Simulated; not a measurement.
# CuO2Ca2Br2, PBE: a self-consistent calculation at fixed positions

Program: an electronic-structure code (development build), plane waves with its own PAW datasets. The cell is disordered. It was generated, and needn't be a real material.

## Input

Lengths are in Å, energies in eV and positions fractional. Keys for the starting density, mixing and convergence are left out.

```yaml
crystal:
  lattice:
    - [5.045974, -0.04158, 0.265793]
    - [-0.528933, 5.225055, -0.096003]
    - [-0.850229, -0.645078, 5.533009]
  atoms:
    - { symbol: Cu, position: [0.677887, 0.365915, 0.438706] }
    - { symbol: O, position: [0.066864, 0.261659, 0.658] }
    - { symbol: O, position: [0.208326, 0.042536, 0.985753] }
    - { symbol: Ca, position: [0.44412, 0.862118, 0.610462] }
    - { symbol: Ca, position: [0.269703, 0.557012, 0.066056] }
    - { symbol: Br, position: [0.732426, 0.27257, 0.965325] }
    - { symbol: Br, position: [0.961883, 0.972214, 0.297188] }
kpoints:
  mp_grid: { grid: [4, 4, 3], shift: [0.5, 0.0, 0.5] }
magnetization:
  spin_polarized: false
scf:
  occupations: { method: fermi_dirac }
  lower_state_search: "off"
hamiltonian:
  pseudopotentials: { kind: paw }
  xc: pbe
basis:
  ecutwfc: 420
```

## Result

- Free energy: -16957.6288 eV per cell, -2422.5184 eV per atom (its zero depends on the PAW datasets)
- Energy extrapolated to zero smearing: -16957.5528 eV per cell
- Valence electrons: 65
- k-points at the start of the run: 24
- Spin: not polarised

Electrons near each atom are the smooth valence density's integral over a sphere (radii in Å: Cu 1.40, O 0.95, Ca 1.40, Br 1.40). The spheres may overlap, only waves up to 11 Å⁻¹ are summed, and the values aren't ionic charges.

| Atom | Electrons |
|---|---|
| Cu 1 | 18.17 |
| O 2 | 5.37 |
| O 3 | 5.42 |
| Ca 4 | 8.35 |
| Ca 5 | 8.39 |
| Br 6 | 6.11 |
| Br 7 | 6.05 |

Long-wave Fourier components of the smooth valence density, as its integral over the cell times exp(-iG·r), in electrons:

| h k l | d, Å | Re | Im |
|---|---|---|---|
| 0 0 1 | 5.561 | -8.68 | -3.45 |
| 0 1 0 | 5.178 | -4.42 | -15.5 |
| 1 0 0 | 4.991 | -4.76 | 3.79 |
| 0 1 -1 | 4.059 | 4.89 | 0.95 |
| 1 0 -1 | 3.941 | 1.26 | -16.9 |
| 1 -1 0 | 3.836 | -8.85 | -5.69 |
| 0 1 1 | 3.567 | 3.62 | 12.1 |
| 1 0 1 | 3.523 | 13.8 | -17.7 |
| 1 1 0 | 3.392 | 19.7 | -12.1 |
| 1 -1 1 | 3.171 | -2.29 | 5.82 |
| 1 -1 -1 | 3.144 | 13.0 | 11.2 |
| 1 1 -1 | 3.127 | -14.9 | 21.3 |
| 0 0 2 | 2.781 | 17.3 | 0.06 |
| 1 1 1 | 2.708 | 1.57 | -1.36 |

This state isn't known to be the ground state.
